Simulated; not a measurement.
# Ga15Na4, r2SCAN: a self-consistent calculation at fixed positions

Program: an electronic-structure code (development build), plane waves with its own PAW datasets. The cell is a crystal's, with a point defect. It was generated, and needn't be a real material.

## Input

Lengths are in Å, energies in eV and positions fractional. Keys for the starting density, mixing and convergence are left out.

```yaml
crystal:
  lattice:
    - [-2.162126, 2.163856, 5.750201]
    - [8.624493, -0.01719, -0.00256]
    - [-0.01719, 8.6402, -0.000737]
  atoms:
    - { symbol: Ga, position: [0.480775, 0.100403, 0.634069] }
    - { symbol: Ga, position: [0.503959, 0.643909, 0.601658] }
    - { symbol: Ga, position: [0.464899, 0.112151, 0.124855] }
    - { symbol: Ga, position: [0.505493, 0.609782, 0.153312] }
    - { symbol: Ga, position: [0.493269, 0.353808, 0.833709] }
    - { symbol: Ga, position: [0.527313, 0.888356, 0.850886] }
    - { symbol: Ga, position: [0.470483, 0.879125, 0.371432] }
    - { symbol: Na, position: [0.963671, 0.978547, 0.023188] }
    - { symbol: Na, position: [0.006293, 0.508004, 0.004665] }
    - { symbol: Na, position: [0.967156, 0.011989, 0.505518] }
    - { symbol: Na, position: [0.986072, 0.481389, 0.510174] }
    - { symbol: Ga, position: [0.802334, 0.197889, 0.313285] }
    - { symbol: Ga, position: [0.772831, 0.712076, 0.292386] }
    - { symbol: Ga, position: [0.814541, 0.208053, 0.771209] }
    - { symbol: Ga, position: [0.750622, 0.681921, 0.828725] }
    - { symbol: Ga, position: [0.184781, 0.295785, 0.1836] }
    - { symbol: Ga, position: [0.260026, 0.803639, 0.195718] }
    - { symbol: Ga, position: [0.244071, 0.319295, 0.721722] }
    - { symbol: Ga, position: [0.222404, 0.809162, 0.697588] }
kpoints:
  mp_grid: { grid: [3, 3, 3], shift: [0.5, 0.0, 0.0] }
magnetization:
  spin_polarized: false
scf:
  occupations: { method: cold, width: 0.0105 }
  lower_state_search: "off"
hamiltonian:
  pseudopotentials: { kind: paw }
  xc: r2scan
basis:
  ecutwfc: 500
```

## Result

- Free energy: -62807.8226 eV per cell, -3305.6749 eV per atom (its zero depends on the PAW datasets)
- Energy extrapolated to zero smearing: -62807.8226 eV per cell
- Valence electrons: 231
- k-points at the start of the run: 14
- Spin: not polarised

Electrons near each atom are the smooth valence density's integral over a sphere (radii in Å: Ga 1.40, Na 1.40). The spheres may overlap, only waves up to 11 Å⁻¹ are summed, and the values aren't ionic charges.

| Atom | Electrons |
|---|---|
| Ga 1 | 11.99 |
| Ga 2 | 11.90 |
| Ga 3 | 11.85 |
| Ga 4 | 12.01 |
| Ga 5 | 12.22 |
| Ga 6 | 11.94 |
| Ga 7 | 12.02 |
| Na 8 | 8.21 |
| Na 9 | 8.21 |
| Na 10 | 8.23 |
| Na 11 | 8.18 |
| Ga 12 | 12.03 |
| Ga 13 | 12.01 |
| Ga 14 | 12.00 |
| Ga 15 | 11.92 |
| Ga 16 | 12.05 |
| Ga 17 | 12.10 |
| Ga 18 | 12.25 |
| Ga 19 | 12.11 |

Long-wave Fourier components of the smooth valence density, as its integral over the cell times exp(-iG·r), in electrons:

| h k l | d, Å | Re | Im |
|---|---|---|---|
| 0 0 1 | 8.089 | 4.94 | 9.35 |
| 0 1 0 | 8.074 | 11.9 | 8.54 |
| 0 1 1 | 6.092 | 4.46 | -10.2 |
| 1 0 0 | 5.750 | -32.2 | -0.54 |
| 1 0 1 | 5.734 | -3.93 | -13.3 |
| 1 -1 0 | 5.731 | -7.74 | 16.8 |
| 1 -1 1 | 5.401 | 20.4 | -6.40 |
| 0 1 -1 | 5.399 | -17.7 | 1.60 |
| 1 -1 -1 | 4.183 | 2.93 | -11.8 |
| 1 1 1 | 4.180 | -19.6 | 11.0 |
| 1 0 -1 | 4.061 | -1.42 | 8.20 |
| 1 1 0 | 4.058 | -12.9 | -17.8 |
| 0 0 2 | 4.044 | -46.9 | -15.3 |
| 1 0 2 | 4.044 | -21.5 | 12.5 |

This state isn't known to be the ground state.
